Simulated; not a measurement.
# YKS2, a composed functional: a self-consistent calculation at fixed positions

Program: an electronic-structure code (development build), plane waves with its own PAW datasets. The cell is a known structure type with other elements put in, then strained and with its atoms displaced. It was generated, and needn't be a real material.

## Input

Lengths are in Å, energies in eV and positions fractional. Keys for the starting density, mixing and convergence are left out.

```yaml
crystal:
  lattice:
    - [4.143569, -0.030492, 0.091407]
    - [-2.098192, 3.562197, -0.118734]
    - [-1.918347, 1.047888, 6.90479]
  atoms:
    - { symbol: "Y", position: [0.425505, 0.338765, 0.495148] }
    - { symbol: K, position: [0.967008, 0.96676, 0.013062] }
    - { symbol: S, position: [0.27784, 0.699962, 0.720625] }
    - { symbol: S, position: [0.763483, 0.192358, 0.310492] }
kpoints:
  mp_grid: { grid: [5, 5, 3], shift: [0.5, 0.5, 0.5] }
magnetization:
  spin_polarized: false
scf:
  occupations: { method: fermi_dirac }
  lower_state_search: "off"
hamiltonian:
  pseudopotentials: { kind: paw }
  xc: { exchange: r2scan, correlation: pbesol }
basis:
  ecutwfc: 500
```

## Result

- Free energy: -7238.0140 eV per cell, -1809.5035 eV per atom (its zero depends on the PAW datasets)
- Energy extrapolated to zero smearing: -7238.0140 eV per cell
- Valence electrons: 32
- k-points at the start of the run: 38
- Spin: not polarised

Electrons near each atom are the smooth valence density's integral over a sphere (radii in Å: Y 1.40, K 1.40, S 1.32). The spheres may overlap, only waves up to 11 Å⁻¹ are summed, and the values aren't ionic charges.

| Atom | Electrons |
|---|---|
| Y 1 | 8.86 |
| K 2 | 7.88 |
| S 3 | 5.43 |
| S 4 | 5.53 |

Long-wave Fourier components of the smooth valence density, as the integral over the cell of the density times exp(-iG·r), in electrons:

| h k l | d, Å | Re | Im |
|---|---|---|---|
| 0 0 1 | 6.965 | -4.32 | -0.57 |
| 0 1 0 | 3.519 | 2.59 | -3.96 |
| 1 0 0 | 3.514 | -0.11 | -1.53 |
| 1 -1 -1 | 3.509 | 2.58 | 3.00 |
| 0 0 2 | 3.483 | 6.06 | 0.55 |
| 1 -1 0 | 3.465 | 4.73 | -0.07 |
| 1 0 -1 | 3.347 | 4.48 | 4.29 |
| 0 1 1 | 3.315 | 2.36 | 4.28 |
| 0 1 -1 | 2.991 | 12.4 | 7.97 |
| 1 0 1 | 2.963 | 14.6 | 1.89 |
| 1 -1 -2 | 2.882 | 12.9 | -3.16 |
| 1 -1 1 | 2.811 | 1.62 | 1.32 |
| 1 0 -2 | 2.684 | 2.52 | -0.06 |
| 0 1 2 | 2.649 | 4.51 | -3.52 |

This state isn't known to be the ground state.
